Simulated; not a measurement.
# Cr2Mn2F10, r2SCAN: a self-consistent calculation at fixed positions

Program: an electronic-structure code (development build), plane waves with its own PAW datasets. The cell is strained, with displaced atoms. It was generated, and needn't be a real material.

## Input

Lengths are in Å, energies in eV and positions fractional. Keys for the starting density, mixing and convergence are left out.

```yaml
crystal:
  lattice:
    - [4.389177, 3.116677, 0.001608]
    - [4.360796, -3.076724, 0.002838]
    - [3.131617, 0.015617, -6.585869]
  atoms:
    - { symbol: Cr, position: [0.004508, 0.012603, 0.988392] }
    - { symbol: Cr, position: [0.958596, 0.04426, 0.509159] }
    - { symbol: Mn, position: [0.536555, 0.473687, 0.754808] }
    - { symbol: Mn, position: [0.530016, 0.502533, 0.279419] }
    - { symbol: F, position: [0.904914, 0.080015, 0.731316] }
    - { symbol: F, position: [0.092673, 0.917549, 0.215682] }
    - { symbol: F, position: [0.729122, 0.266374, 0.045704] }
    - { symbol: F, position: [0.738166, 0.303326, 0.436537] }
    - { symbol: F, position: [0.292447, 0.696308, 0.951134] }
    - { symbol: F, position: [0.330616, 0.75407, 0.492167] }
    - { symbol: F, position: [0.246983, 0.205493, 0.845956] }
    - { symbol: F, position: [0.807213, 0.697362, 0.625392] }
    - { symbol: F, position: [0.718746, 0.830126, 0.130063] }
    - { symbol: F, position: [0.224199, 0.251467, 0.394435] }
kpoints:
  mp_grid: { grid: [4, 4, 3], shift: [0.0, 0.5, 0.5] }
magnetization:
  spin_polarized: false
scf:
  occupations: { method: fermi_dirac }
  lower_state_search: "off"
hamiltonian:
  pseudopotentials: { kind: paw }
  xc: r2scan
basis:
  ecutwfc: 500
```

## Result

- Free energy: -22665.1352 eV per cell, -1618.9382 eV per atom (its zero depends on the PAW datasets)
- Energy extrapolated to zero smearing: -22664.8264 eV per cell
- Valence electrons: 128
- k-points at the start of the run: 24
- Spin: not polarised

Electrons near each atom are the smooth valence density's integral over a sphere (radii in Å: Cr 1.40, Mn 1.40, F 0.96). The spheres may overlap, only waves up to 11 Å⁻¹ are summed, and the values aren't ionic charges.

| Atom | Electrons |
|---|---|
| Cr 1 | 15.72 |
| Cr 2 | 16.05 |
| Mn 3 | 14.11 |
| Mn 4 | 14.66 |
| F 5 | 6.93 |
| F 6 | 6.79 |
| F 7 | 6.83 |
| F 8 | 7.05 |
| F 9 | 6.75 |
| F 10 | 6.71 |
| F 11 | 6.78 |
| F 12 | 6.73 |
| F 13 | 6.75 |
| F 14 | 6.73 |

Long-wave Fourier components of the smooth valence density, as its integral over the cell times exp(-iG·r), in electrons:

| h k l | d, Å | Re | Im |
|---|---|---|---|
| 0 0 1 | 6.588 | -3.11 | 0.37 |
| 1 0 0 | 4.894 | 4.63 | 8.26 |
| 0 1 0 | 4.856 | 6.64 | -6.46 |
| 1 0 1 | 4.550 | 0.57 | 0.08 |
| 0 1 1 | 4.518 | 10.3 | 2.55 |
| 1 1 1 | 4.298 | 0.45 | 3.71 |
| 1 1 0 | 3.952 | 55.7 | -9.09 |
| 1 0 -1 | 3.507 | 0.67 | -5.98 |
| 0 1 -1 | 3.494 | 2.54 | 3.20 |
| 1 1 2 | 3.328 | 13.5 | 4.49 |
| 0 0 2 | 3.294 | 5.73 | 5.46 |
| 1 0 2 | 3.148 | 48.1 | -11.0 |
| 0 1 2 | 3.136 | 43.8 | -8.71 |
| 1 -1 0 | 3.097 | 42.0 | 1.31 |

This state isn't known to be the ground state.
